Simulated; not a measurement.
# Mg4Fe4N4, a composed functional: a self-consistent calculation at fixed positions

Program: an electronic-structure code (development build), plane waves with its own PAW datasets. The cell is a known structure type with other elements put in, at an estimated volume. It was generated, and needn't be a real material.

## Input

Lengths are in Å, energies in eV and positions fractional. Keys for the starting density, mixing and convergence are left out.

```yaml
crystal:
  lattice:
    - [7.14559924, 0.0, 0.0]
    - [0.0, 3.50054117, 0.0]
    - [0.0, 0.0, 5.0051342]
  atoms:
    - { symbol: Mg, position: [0.1442, 0.25, 0.0203] }
    - { symbol: Mg, position: [0.3558, 0.75, 0.5203] }
    - { symbol: Mg, position: [0.6442, 0.25, 0.4797] }
    - { symbol: Mg, position: [0.8558, 0.75, 0.9797] }
    - { symbol: Fe, position: [0.0948, 0.25, 0.5281] }
    - { symbol: Fe, position: [0.4052, 0.75, 0.0281] }
    - { symbol: Fe, position: [0.5948, 0.25, 0.9719] }
    - { symbol: Fe, position: [0.9052, 0.75, 0.4719] }
    - { symbol: "N", position: [0.3792, 0.25, 0.269] }
    - { symbol: "N", position: [0.1208, 0.75, 0.769] }
    - { symbol: "N", position: [0.8792, 0.25, 0.231] }
    - { symbol: "N", position: [0.6208, 0.75, 0.731] }
kpoints:
  mp_grid: { grid: [3, 5, 4], shift: [0.5, 0.0, 0.0] }
magnetization:
  spin_polarized: false
scf:
  occupations: { method: fermi_dirac, width: 0.0112 }
  lower_state_search: "off"
hamiltonian:
  pseudopotentials: { kind: paw }
  xc: { exchange: pbe, correlation: lyp }
basis:
  ecutwfc: 420
```

## Result

- Free energy: -27157.6122 eV per cell, -2263.1343 eV per atom (its zero depends on the PAW datasets)
- Energy extrapolated to zero smearing: -27157.6108 eV per cell
- Valence electrons: 124
- k-points at the start of the run: 18
- Spin: not polarised

Electrons near each atom are the smooth valence density's integral over a sphere (radii in Å: Mg 1.40, Fe 1.40, N 1.02). The spheres may overlap, only waves up to 11 Å⁻¹ are summed, and the values aren't ionic charges.

| Atom | Electrons |
|---|---|
| Mg 1 | 9.71 |
| Mg 2 | 9.71 |
| Mg 3 | 9.71 |
| Mg 4 | 9.71 |
| Fe 5 | 16.25 |
| Fe 6 | 16.25 |
| Fe 7 | 16.25 |
| Fe 8 | 16.25 |
| N 9 | 4.91 |
| N 10 | 4.91 |
| N 11 | 4.91 |
| N 12 | 4.91 |

Long-wave Fourier components of the smooth valence density, as its integral over the cell times exp(-iG·r), in electrons:

| h k l | d, Å | Re | Im |
|---|---|---|---|
| 1 0 1 | 4.099 | -22.0 | 0.00 |
| 1 0 -1 | 4.099 | -22.0 | 0.00 |
| 2 0 0 | 3.573 | 12.1 | 0.00 |
| 2 0 1 | 2.908 | 17.2 | 0.00 |
| 2 0 -1 | 2.908 | -17.2 | 0.00 |
| 0 1 1 | 2.869 | -8.80 | 0.00 |
| 0 1 -1 | 2.869 | 8.80 | 0.00 |
| 1 1 1 | 2.662 | 3.61 | 0.00 |
| 1 1 -1 | 2.662 | 3.61 | 0.00 |
| 1 -1 1 | 2.662 | -3.61 | 0.00 |
| 1 -1 -1 | 2.662 | -3.61 | 0.00 |
| 0 0 2 | 2.503 | 52.3 | 0.00 |
| 2 1 0 | 2.500 | -51.8 | 0.00 |
| 2 -1 0 | 2.500 | 51.8 | 0.00 |

This state isn't known to be the ground state.
